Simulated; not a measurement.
# YOs2Si2, PBE: a self-consistent calculation at fixed positions

Program: an electronic-structure code (development build), plane waves with its own PAW datasets. The cell matches entry 1538234 of the Crystallography Open Database, at 1.034 times its volume per atom.

## Input

Lengths are in Å, energies in eV and positions fractional. Keys for the starting density, mixing and convergence are left out.

```yaml
crystal:
  lattice:
    - [0.0, 4.181179, 0.0]
    - [4.181179, 0.0, 0.0]
    - [2.090589, 2.090589, -4.899038]
  atoms:
    - { symbol: "Y", position: [0.0, 0.0, 0.0] }
    - { symbol: Os, position: [0.75, 0.25, 0.5] }
    - { symbol: Os, position: [0.25, 0.75, 0.5] }
    - { symbol: Si, position: [0.375, 0.375, 0.25] }
    - { symbol: Si, position: [0.625, 0.625, 0.75] }
kpoints:
  mp_grid: { grid: [5, 5, 4], shift: [0.5, 0.5, 0.0] }
magnetization:
  spin_polarized: false
scf:
  occupations: { method: fermi_dirac }
  lower_state_search: "off"
hamiltonian:
  pseudopotentials: { kind: paw }
  xc: pbe
basis:
  ecutwfc: 420
```

## Result

- Free energy: -27892.9769 eV per cell, -5578.5954 eV per atom (its zero depends on the PAW datasets)
- Energy extrapolated to zero smearing: -27892.9332 eV per cell
- Valence electrons: 51
- k-points at the start of the run: 33
- Spin: not polarised

Electrons near each atom are the smooth valence density's integral over a sphere (radii in Å: Y 1.40, Os 1.40, Si 1.40). The spheres may overlap, only waves up to 11 Å⁻¹ are summed, and the values aren't ionic charges.

| Atom | Electrons |
|---|---|
| Y 1 | 8.85 |
| Os 2 | 15.06 |
| Os 3 | 15.06 |
| Si 4 | 4.02 |
| Si 5 | 4.02 |

Long-wave Fourier components of the smooth valence density, as its integral over the cell times exp(-iG·r), in electrons:

| h k l | d, Å | Re | Im |
|---|---|---|---|
| 0 0 1 | 4.899 | -17.7 | 0.00 |
| 0 1 0 | 3.846 | 4.07 | 0.00 |
| 1 0 0 | 3.846 | 4.07 | 0.00 |
| 0 1 1 | 3.846 | 4.08 | 0.00 |
| 1 0 1 | 3.846 | 4.08 | 0.00 |
| 1 -1 0 | 2.957 | -10.7 | 0.00 |
| 1 1 1 | 2.957 | -10.7 | 0.00 |
| 0 1 -1 | 2.574 | 5.20 | 0.00 |
| 1 0 -1 | 2.574 | 5.20 | 0.00 |
| 0 1 2 | 2.574 | 5.20 | 0.00 |
| 1 0 2 | 2.574 | 5.20 | 0.00 |
| 1 1 0 | 2.531 | 19.0 | 0.00 |
| 1 -1 1 | 2.531 | 19.0 | 0.00 |
| 1 -1 -1 | 2.531 | 19.0 | 0.00 |

This state isn't known to be the ground state.
